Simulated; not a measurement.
# Ba2Gd2F12, r2SCAN: a self-consistent calculation at fixed positions

Program: an electronic-structure code (development build), plane waves with its own PAW datasets. The cell is a known structure type with other elements put in, at an estimated volume. It was generated, and needn't be a real material.

## Input

Lengths are in Å, energies in eV and positions fractional. Keys for the starting density, mixing and convergence are left out.

```yaml
crystal:
  lattice:
    - [3.89305651, 5.77512667, 0.0]
    - [3.89305651, -5.77512667, 0.0]
    - [0.0, 0.0, -5.54127219]
  atoms:
    - { symbol: Ba, position: [0.25, 0.75, 0.55642] }
    - { symbol: Ba, position: [0.75, 0.25, 0.44358] }
    - { symbol: Gd, position: [0.25, 0.25, 0.0] }
    - { symbol: Gd, position: [0.75, 0.75, 0.0] }
    - { symbol: F, position: [0.43, 0.57, 0.8443] }
    - { symbol: F, position: [0.07, 0.93, 0.8443] }
    - { symbol: F, position: [0.57, 0.43, 0.1557] }
    - { symbol: F, position: [0.93, 0.07, 0.1557] }
    - { symbol: F, position: [0.6779, 0.9341, 0.7459] }
    - { symbol: F, position: [0.8221, 0.5659, 0.7459] }
    - { symbol: F, position: [0.9341, 0.6779, 0.2541] }
    - { symbol: F, position: [0.5659, 0.8221, 0.2541] }
    - { symbol: F, position: [0.3221, 0.0659, 0.2541] }
    - { symbol: F, position: [0.1779, 0.4341, 0.2541] }
    - { symbol: F, position: [0.0659, 0.3221, 0.7459] }
    - { symbol: F, position: [0.4341, 0.1779, 0.7459] }
kpoints:
  mp_grid: { grid: [3, 3, 3], shift: [0.0, 0.0, 0.5] }
magnetization:
  spin_polarized: false
scf:
  occupations: { method: fermi_dirac, width: 0.1236 }
  lower_state_search: standard
hamiltonian:
  pseudopotentials: { kind: paw }
  xc: r2scan
basis:
  ecutwfc: 500
```

## Result

- Free energy: -40347.0413 eV per cell, -2521.6901 eV per atom (its zero depends on the PAW datasets)
- Energy extrapolated to zero smearing: -40346.9996 eV per cell
- Valence electrons: 140
- k-points at the start of the run: 14 (the crystal's symmetry wasn't imposed)
- Spin: not polarised

Electrons near each atom are the smooth valence density's integral over a sphere (radii in Å: Ba 1.40, Gd 1.40, F 0.96). The spheres may overlap, only waves up to 11 Å⁻¹ are summed, and the values aren't ionic charges.

| Atom | Electrons |
|---|---|
| Ba 1 | 7.32 |
| Ba 2 | 7.32 |
| Gd 3 | 16.01 |
| Gd 4 | 16.01 |
| F 5 | 6.76 |
| F 6 | 6.75 |
| F 7 | 6.75 |
| F 8 | 6.76 |
| F 9 | 6.73 |
| F 10 | 6.73 |
| F 11 | 6.73 |
| F 12 | 6.73 |
| F 13 | 6.73 |
| F 14 | 6.73 |
| F 15 | 6.73 |
| F 16 | 6.73 |

Long-wave Fourier components of the smooth valence density, as its integral over the cell times exp(-iG·r), in electrons:

| h k l | d, Å | Re | Im |
|---|---|---|---|
| 1 -1 0 | 5.775 | 30.5 | 0.02 |
| 0 0 1 | 5.541 | 29.7 | 0.00 |
| 0 1 1 | 4.205 | -0.17 | 0.01 |
| 0 1 -1 | 4.205 | 0.17 | -0.01 |
| 1 0 1 | 4.205 | 0.17 | 0.01 |
| 1 0 -1 | 4.205 | -0.17 | -0.01 |
| 1 -1 1 | 3.998 | 43.6 | 0.01 |
| 1 -1 -1 | 3.998 | 43.6 | 0.01 |
| 1 1 0 | 3.893 | -27.6 | 0.00 |
| 0 2 0 | 3.228 | -13.7 | 0.01 |
| 2 0 0 | 3.228 | -13.7 | -0.01 |
| 1 1 1 | 3.186 | -15.2 | 0.00 |
| 1 1 -1 | 3.186 | -15.2 | 0.00 |
| 1 -2 1 | 2.929 | 5.24 | 0.01 |

This state isn't known to be the ground state.
